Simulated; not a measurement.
# Ru2As4, PBE: a self-consistent calculation at fixed positions

Program: an electronic-structure code (development build), plane waves with its own PAW datasets. The cell matches entry 9009914 of the Crystallography Open Database, at 1.001 times its volume per atom.

## Input

Lengths are in Å, energies in eV and positions fractional. Keys for the starting density, mixing and convergence are left out.

```yaml
crystal:
  lattice:
    - [5.429232, 0.0, 0.0]
    - [0.0, 6.184917, 0.0]
    - [0.0, 0.0, 2.969228]
  atoms:
    - { symbol: Ru, position: [0.0, 0.0, 0.0] }
    - { symbol: Ru, position: [0.5, 0.5, 0.5] }
    - { symbol: As, position: [0.17, 0.3666, 0.0] }
    - { symbol: As, position: [0.83, 0.6334, 0.0] }
    - { symbol: As, position: [0.67, 0.1334, 0.5] }
    - { symbol: As, position: [0.33, 0.8666, 0.5] }
kpoints:
  mp_grid: { grid: [4, 3, 6], shift: [0.5, 0.5, 0.0] }
magnetization:
  spin_polarized: false
scf:
  occupations: { method: fermi_dirac }
  lower_state_search: "off"
hamiltonian:
  pseudopotentials: { kind: paw }
  xc: pbe
basis:
  ecutwfc: 420
```

## Result

- Free energy: -31184.1597 eV per cell, -5197.3599 eV per atom (its zero depends on the PAW datasets)
- Energy extrapolated to zero smearing: -31184.1559 eV per cell
- Valence electrons: 92
- k-points at the start of the run: 16
- Spin: not polarised

Electrons near each atom are the smooth valence density's integral over a sphere (radii in Å: Ru 1.40, As 1.40). The spheres may overlap, only waves up to 11 Å⁻¹ are summed, and the values aren't ionic charges.

| Atom | Electrons |
|---|---|
| Ru 1 | 15.49 |
| Ru 2 | 15.49 |
| As 3 | 14.30 |
| As 4 | 14.30 |
| As 5 | 14.30 |
| As 6 | 14.30 |

Long-wave Fourier components of the smooth valence density, as its integral over the cell times exp(-iG·r), in electrons:

| h k l | d, Å | Re | Im |
|---|---|---|---|
| 1 1 0 | 4.080 | 8.87 | 0.00 |
| 1 -1 0 | 4.080 | 8.87 | 0.00 |
| 0 2 0 | 3.092 | 15.5 | 0.00 |
| 2 0 0 | 2.715 | -2.60 | 0.00 |
| 1 2 0 | 2.687 | 32.2 | 0.00 |
| 1 -2 0 | 2.687 | -32.2 | 0.00 |
| 0 1 1 | 2.677 | -7.50 | 0.00 |
| 0 1 -1 | 2.677 | -7.50 | 0.00 |
| 1 0 1 | 2.605 | 34.4 | 0.00 |
| 1 0 -1 | 2.605 | 34.4 | 0.00 |
| 2 1 0 | 2.486 | -21.9 | 0.00 |
| 2 -1 0 | 2.486 | 21.9 | 0.00 |
| 1 1 1 | 2.401 | -22.1 | 0.00 |
| 1 1 -1 | 2.401 | -22.1 | 0.00 |

This state isn't known to be the ground state.
